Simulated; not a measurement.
# LiSc, a composed functional: a self-consistent calculation at fixed positions

Program: an electronic-structure code (development build), plane waves with its own PAW datasets. The cell is a known structure type with other elements put in, then strained and with its atoms displaced. It was generated, and needn't be a real material.

## Input

Lengths are in Å, energies in eV and positions fractional. Keys for the starting density, mixing and convergence are left out.

```yaml
crystal:
  lattice:
    - [0.061433, 2.461232, 2.382542]
    - [2.44359, 0.058746, 2.385229]
    - [2.472763, 2.493092, 0.029573]
  atoms:
    - { symbol: Li, position: [0.004237, 0.966701, 0.031346] }
    - { symbol: Sc, position: [0.439595, 0.530858, 0.544628] }
kpoints:
  mp_grid: { grid: [6, 6, 6], shift: [0.0, 0.5, 0.0] }
magnetization:
  spin_polarized: false
scf:
  occupations: { method: cold, width: 0.1286 }
  lower_state_search: "off"
hamiltonian:
  pseudopotentials: { kind: paw }
  xc: { exchange: r2scan, correlation: pbesol }
basis:
  ecutwfc: 500
```

## Result

- Free energy: -2347.2652 eV per cell, -1173.6326 eV per atom (its zero depends on the PAW datasets)
- Energy extrapolated to zero smearing: -2347.2662 eV per cell
- Valence electrons: 14
- k-points at the start of the run: 108
- Spin: not polarised

Electrons near each atom are the smooth valence density's integral over a sphere (radii in Å: Li 1.40, Sc 1.40). The spheres may overlap, only waves up to 11 Å⁻¹ are summed, and the values aren't ionic charges.

| Atom | Electrons |
|---|---|
| Li 1 | 3.38 |
| Sc 2 | 9.69 |

Long-wave Fourier components of the smooth valence density, as its integral over the cell times exp(-iG·r), in electrons:

| h k l | d, Å | Re | Im |
|---|---|---|---|
| 1 1 1 | 2.844 | -4.21 | 0.54 |
| 0 0 1 | 2.798 | -3.98 | 1.29 |
| 0 1 0 | 2.756 | -4.06 | 1.46 |
| 1 0 0 | 2.751 | -3.71 | -2.19 |
| 1 0 1 | 2.446 | 6.54 | 0.16 |
| 0 1 1 | 2.426 | 5.98 | -2.27 |
| 1 1 0 | 2.369 | 6.28 | 1.18 |
| 1 1 2 | 1.755 | 4.53 | -1.55 |
| 2 1 1 | 1.711 | 4.50 | 0.87 |
| 1 2 1 | 1.706 | 4.46 | -0.68 |
| 0 1 -1 | 1.693 | 4.45 | 0.80 |
| 1 -1 0 | 1.692 | 4.00 | 1.44 |
| 1 0 -1 | 1.684 | 3.83 | 2.19 |
| 2 1 2 | 1.491 | -1.18 | -0.30 |

This state isn't known to be the ground state.
